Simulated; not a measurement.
# Sn4Au4Mg4, a composed functional: a self-consistent calculation at fixed positions

Program: an electronic-structure code (development build), plane waves with its own PAW datasets. The cell is a known structure type with other elements put in, at an estimated volume, with no exact symmetry. It was generated, and needn't be a real material.

## Input

Lengths are in Å, energies in eV and positions fractional. Keys for the starting density, mixing and convergence are left out.

```yaml
crystal:
  lattice:
    - [-3.17610835, 6.33703282, 3.19766677]
    - [3.14493267, -3.15217507, 6.33147619]
    - [3.16286989, 3.16354001, -0.00328565]
  atoms:
    - { symbol: Sn, position: [0.9937, 0.99476, 0.023948] }
    - { symbol: Sn, position: [0.999486, 0.516523, 0.48698] }
    - { symbol: Sn, position: [0.505646, 0.740412, 0.745665] }
    - { symbol: Sn, position: [0.513715, 0.256293, 0.24201] }
    - { symbol: Au, position: [0.133372, 0.193815, 0.448892] }
    - { symbol: Au, position: [0.129977, 0.674275, 0.930658] }
    - { symbol: Au, position: [0.619848, 0.940758, 0.16124] }
    - { symbol: Au, position: [0.633734, 0.43621, 0.675783] }
    - { symbol: Mg, position: [0.247812, 0.378107, 0.848057] }
    - { symbol: Mg, position: [0.239213, 0.867336, 0.36792] }
    - { symbol: Mg, position: [0.744609, 0.117194, 0.646158] }
    - { symbol: Mg, position: [0.763378, 0.629524, 0.122431] }
kpoints:
  mp_grid: { grid: [3, 3, 4], shift: [0.0, 0.5, 0.0] }
magnetization:
  spin_polarized: false
scf:
  occupations: { method: fermi_dirac, width: 0.0791 }
  lower_state_search: "off"
hamiltonian:
  pseudopotentials: { kind: paw }
  xc: { exchange: { pbe: 0.77, slater: 0.23 }, correlation: pbesol }
basis:
  ecutwfc: 420
```

## Result

- Free energy: -83938.8781 eV per cell, -6994.9065 eV per atom (its zero depends on the PAW datasets)
- Energy extrapolated to zero smearing: -83938.8417 eV per cell
- Valence electrons: 172
- k-points at the start of the run: 19
- Spin: not polarised

Electrons near each atom are the smooth valence density's integral over a sphere (radii in Å: Sn 1.40, Au 1.40, Mg 1.40). The spheres may overlap, only waves up to 11 Å⁻¹ are summed, and the values aren't ionic charges.

| Atom | Electrons |
|---|---|
| Sn 1 | 12.33 |
| Sn 2 | 12.44 |
| Sn 3 | 12.39 |
| Sn 4 | 12.39 |
| Au 5 | 18.01 |
| Au 6 | 18.15 |
| Au 7 | 18.09 |
| Au 8 | 18.11 |
| Mg 9 | 9.10 |
| Mg 10 | 9.02 |
| Mg 11 | 9.07 |
| Mg 12 | 9.06 |

Long-wave Fourier components of the smooth valence density, as its integral over the cell times exp(-iG·r), in electrons:

| h k l | d, Å | Re | Im |
|---|---|---|---|
| 0 1 0 | 7.630 | -2.92 | 1.31 |
| 1 0 0 | 7.343 | 0.50 | 1.28 |
| 1 -1 0 | 5.801 | -2.02 | -0.50 |
| 1 1 0 | 4.895 | -1.23 | 3.83 |
| 0 0 1 | 4.280 | 0.84 | 1.30 |
| 1 0 1 | 4.279 | -1.22 | 1.20 |
| 0 2 0 | 3.815 | 1.02 | -2.70 |
| 1 -1 1 | 3.815 | -7.77 | 4.58 |
| 0 1 1 | 3.811 | 4.73 | -0.10 |
| 2 0 0 | 3.671 | 4.34 | -56.3 |
| 0 1 -1 | 3.659 | 9.54 | 53.9 |
| 1 1 1 | 3.654 | 5.54 | 51.4 |
| 1 -2 0 | 3.646 | 9.10 | 54.6 |
| 2 -1 0 | 3.550 | 3.66 | -1.88 |

This state isn't known to be the ground state.
